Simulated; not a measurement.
# Ti2H2Tm, PBE +U: a self-consistent calculation at fixed positions

Program: an electronic-structure code (development build), plane waves with its own PAW datasets. The cell is a known structure type with other elements put in, at an estimated volume. It was generated, and needn't be a real material.

## Input

Lengths are in Å, energies in eV and positions fractional. Keys for the starting density, mixing and convergence are left out.

```yaml
crystal:
  lattice:
    - [3.96927326, 0.0, 0.0]
    - [-1.98463663, 3.43749362, 0.0]
    - [0.0, 0.0, 4.05235183]
  atoms:
    - { symbol: Ti, position: [0.3333, 0.6667, 0.5], spin: 1.0 }
    - { symbol: Ti, position: [0.6666, 0.3333, 0.5], spin: -1.0 }
    - { symbol: H, position: [0.6667, 0.3333, 0.0] }
    - { symbol: H, position: [0.3334, 0.6667, 0.0] }
    - { symbol: Tm, position: [0.0, 0.0, 0.0], spin: 2.0 }
kpoints:
  mp_grid: { grid: [5, 5, 5], shift: [0.0, 0.0, 0.5] }
magnetization:
  spin_polarized: true
scf:
  occupations: { method: fermi_dirac }
hamiltonian:
  pseudopotentials: { kind: paw }
  xc: pbe
  hubbard:
    projectors: all-electron-ortho-atomic
    sites:
      - { species: Ti, l: d, u_eff: 4.82 }
      - { species: Tm, l: f, u_eff: 4.94 }
basis:
  ecutwfc: 420
```

## Result

- Free energy: -17931.0093 eV per cell, -3586.2019 eV per atom (its zero depends on the PAW datasets)
- Energy extrapolated to zero smearing: -17930.9619 eV per cell
- Valence electrons: 49
- k-points at the start of the run: 63 (the crystal's symmetry wasn't imposed)
- Spin: collinear
- Total spin moment of the cell: about 1.3 μB

Electrons near each atom are the smooth valence density's integral over a sphere (radii in Å: Ti 1.40, H 0.66, Tm 1.40). The spheres may overlap, only waves up to 11 Å⁻¹ are summed, and the values aren't ionic charges. The spin moments are the program's own, from other spheres that don't overlap.

| Atom | Electrons | Spin moment, μB |
|---|---|---|
| Ti 1 | 11.57 | 1.25 |
| Ti 2 | 11.58 | -1.33 |
| H 3 | 0.71 | 0.01 |
| H 4 | 0.71 | -0.01 |
| Tm 5 | 21.08 | 1.49 |

Long-wave Fourier components of the smooth valence density, as its integral over the cell times exp(-iG·r), in electrons:

| h k l | d, Å | Re | Im |
|---|---|---|---|
| 0 0 1 | 4.052 | 1.90 | 0.00 |
| 0 1 0 | 3.438 | 8.08 | -0.02 |
| 1 0 0 | 3.438 | 8.07 | -0.01 |
| 1 -1 0 | 3.438 | 8.06 | 0.00 |
| 0 1 1 | 2.621 | 20.4 | 0.02 |
| 0 1 -1 | 2.621 | 20.4 | 0.02 |
| 1 0 1 | 2.621 | 20.4 | 0.00 |
| 1 0 -1 | 2.621 | 20.4 | 0.00 |
| 1 -1 1 | 2.621 | 20.4 | 0.00 |
| 1 -1 -1 | 2.621 | 20.4 | 0.00 |
| 0 0 2 | 2.026 | 22.6 | 0.00 |
| 1 1 0 | 1.985 | 22.2 | 0.00 |
| 1 -2 0 | 1.985 | 22.1 | 0.01 |
| 2 -1 0 | 1.985 | 22.2 | 0.00 |

A later search on this cell and these settings reached a lower state, so the state above isn't the ground state. An open f shell has many self-consistent states, and a run often ends in a higher one.
